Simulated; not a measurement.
# Cu2Si2Ce2, PBE: a self-consistent calculation at fixed positions

Program: an electronic-structure code (development build), plane waves with its own PAW datasets. The cell is strained, with displaced atoms. It was generated, and needn't be a real material.

## Input

Lengths are in Å, energies in eV and positions fractional. Keys for the starting density, mixing and convergence are left out.

```yaml
crystal:
  lattice:
    - [4.126728, -0.046614, -0.040216]
    - [-2.103733, 3.604967, -0.109435]
    - [-0.07582, -0.282009, 7.981281]
  atoms:
    - { symbol: Cu, position: [0.361038, 0.696189, 0.754823], spin: -3.8 }
    - { symbol: Cu, position: [0.701261, 0.396362, 0.270047], spin: 3.8 }
    - { symbol: Si, position: [0.267022, 0.714501, 0.259201] }
    - { symbol: Si, position: [0.662807, 0.354954, 0.759192] }
    - { symbol: Ce, position: [0.035518, 0.007862, 0.015691], spin: -0.51 }
    - { symbol: Ce, position: [0.052146, 0.055391, 0.486867], spin: -0.51 }
kpoints:
  mp_grid: { grid: [5, 5, 3], shift: [0.5, 0.0, 0.0] }
magnetization:
  spin_polarized: true
scf:
  occupations: { method: fermi_dirac, width: 0.0191 }
  lower_state_search: "off"
hamiltonian:
  pseudopotentials: { kind: paw }
  xc: pbe
basis:
  ecutwfc: 420
```

## Result

- Free energy: -27675.0705 eV per cell, -4612.5118 eV per atom (its zero depends on the PAW datasets)
- Valence electrons: 70
- Spin: collinear
- Total spin moment of the cell: about -1.8 μB

Electrons near each atom are the smooth valence density's integral over a sphere (radii in Å: Cu 1.40, Si 1.40, Ce 1.40). The spheres may overlap, only waves up to 11 Å⁻¹ are summed, and the values aren't ionic charges. The spin moments are the program's own, from other spheres that don't overlap.

| Atom | Electrons | Spin moment, μB |
|---|---|---|
| Cu 1 | 18.75 | 0.00 |
| Cu 2 | 19.00 | -0.02 |
| Si 3 | 3.92 | 0.00 |
| Si 4 | 3.46 | 0.02 |
| Ce 5 | 9.37 | -0.61 |
| Ce 6 | 9.39 | -0.61 |

Long-wave Fourier components of the smooth valence density, as its integral over the cell times exp(-iG·r), in electrons:

| h k l | d, Å | Re | Im |
|---|---|---|---|
| 0 0 1 | 7.965 | -1.76 | -1.72 |
| 0 0 2 | 3.982 | -22.6 | 5.31 |
| 1 -1 0 | 3.610 | -3.72 | -3.34 |
| 0 1 0 | 3.574 | -7.58 | 3.33 |
| 1 0 0 | 3.537 | -4.49 | -0.58 |
| 0 1 -1 | 3.352 | 22.7 | -2.40 |
| 1 -1 1 | 3.311 | -25.2 | -1.64 |
| 1 0 -1 | 3.298 | -22.6 | 5.31 |
| 1 -1 -1 | 3.266 | 25.8 | 3.79 |
| 0 1 1 | 3.177 | -19.3 | 8.32 |
| 1 0 1 | 3.171 | 23.2 | -8.10 |
| 0 1 -2 | 2.760 | 22.0 | -3.33 |
| 1 0 -2 | 2.717 | 23.1 | -2.30 |
| 1 -1 2 | 2.699 | 22.2 | -1.14 |

This state isn't known to be the ground state. An open f shell has many self-consistent states, and a run often ends in a higher one.
